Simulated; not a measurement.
# Dy2Ru2Br2Cl2, r2SCAN +U: a self-consistent calculation at fixed positions

Program: an electronic-structure code (development build), plane waves with its own PAW datasets. The cell is a known structure type with other elements put in, then strained and with its atoms displaced. It was generated, and needn't be a real material.

## Input

Lengths are in Å, energies in eV and positions fractional. Keys for the starting density, mixing and convergence are left out.

```yaml
crystal:
  lattice:
    - [4.659577, 0.010798, -0.057922]
    - [0.010765, 4.655598, 0.037887]
    - [-0.115327, 0.075671, 9.104215]
  atoms:
    - { symbol: Dy, position: [0.265168, 0.206238, 0.122017] }
    - { symbol: Dy, position: [0.757645, 0.785558, 0.872783] }
    - { symbol: Ru, position: [0.739014, 0.239173, 0.493988] }
    - { symbol: Ru, position: [0.22557, 0.753254, 0.498649] }
    - { symbol: Br, position: [0.269514, 0.235511, 0.697907] }
    - { symbol: Br, position: [0.768621, 0.763618, 0.321815] }
    - { symbol: Cl, position: [0.796408, 0.285295, 0.990253] }
    - { symbol: Cl, position: [0.256111, 0.712869, 0.00642] }
kpoints:
  mp_grid: { grid: [4, 4, 2], shift: [0.5, 0.5, 0.5] }
magnetization:
  spin_polarized: true
scf:
  occupations: { method: fermi_dirac }
hamiltonian:
  pseudopotentials: { kind: paw }
  xc: r2scan
  hubbard:
    projectors: all-electron-ortho-atomic
    sites:
      - { species: Dy, l: f, u_eff: 4.08 }
      - { species: Ru, l: d, u_eff: 1.92 }
basis:
  ecutwfc: 500
```

## Result

- Free energy: -40771.6839 eV per cell, -5096.4605 eV per atom (its zero depends on the PAW datasets)
- Energy extrapolated to zero smearing: -40771.6471 eV per cell
- Valence electrons: 100
- k-points at the start of the run: 16
- Spin: collinear
- Total spin moment of the cell: about -3.5 μB

Electrons near each atom are the smooth valence density's integral over a sphere (radii in Å: Dy 1.40, Ru 1.40, Br 1.40, Cl 1.28). The spheres may overlap, only waves up to 11 Å⁻¹ are summed, and the values aren't ionic charges. The spin moments are the program's own, from other spheres that don't overlap.

| Atom | Electrons | Spin moment, μB |
|---|---|---|
| Dy 1 | 18.07 | -4.01 |
| Dy 2 | 18.04 | -4.02 |
| Ru 3 | 14.61 | 2.33 |
| Ru 4 | 14.63 | 2.26 |
| Br 5 | 6.10 | 0.02 |
| Br 6 | 6.15 | 0.02 |
| Cl 7 | 6.49 | 0.02 |
| Cl 8 | 6.48 | 0.02 |

Long-wave Fourier components of the smooth valence density, as its integral over the cell times exp(-iG·r), in electrons:

| h k l | d, Å | Re | Im |
|---|---|---|---|
| 0 0 1 | 9.101 | 4.42 | 0.18 |
| 1 0 0 | 4.658 | 1.62 | -0.08 |
| 0 1 0 | 4.655 | 7.54 | 0.19 |
| 0 0 2 | 4.551 | 29.0 | 2.26 |
| 1 0 -1 | 4.190 | 13.2 | -1.81 |
| 0 1 1 | 4.173 | -10.9 | -1.21 |
| 0 1 -1 | 4.117 | 14.4 | -0.28 |
| 1 0 1 | 4.105 | -13.9 | -0.43 |
| 1 1 0 | 3.301 | -5.11 | 3.66 |
| 1 0 -2 | 3.297 | 34.9 | -3.00 |
| 1 -1 0 | 3.285 | 4.20 | -3.87 |
| 0 1 2 | 3.281 | -30.5 | -0.83 |
| 0 1 -2 | 3.228 | 27.8 | 0.38 |
| 1 0 2 | 3.215 | -30.5 | 2.08 |

This state isn't known to be the ground state. An open f shell has many self-consistent states, and a run often ends in a higher one.
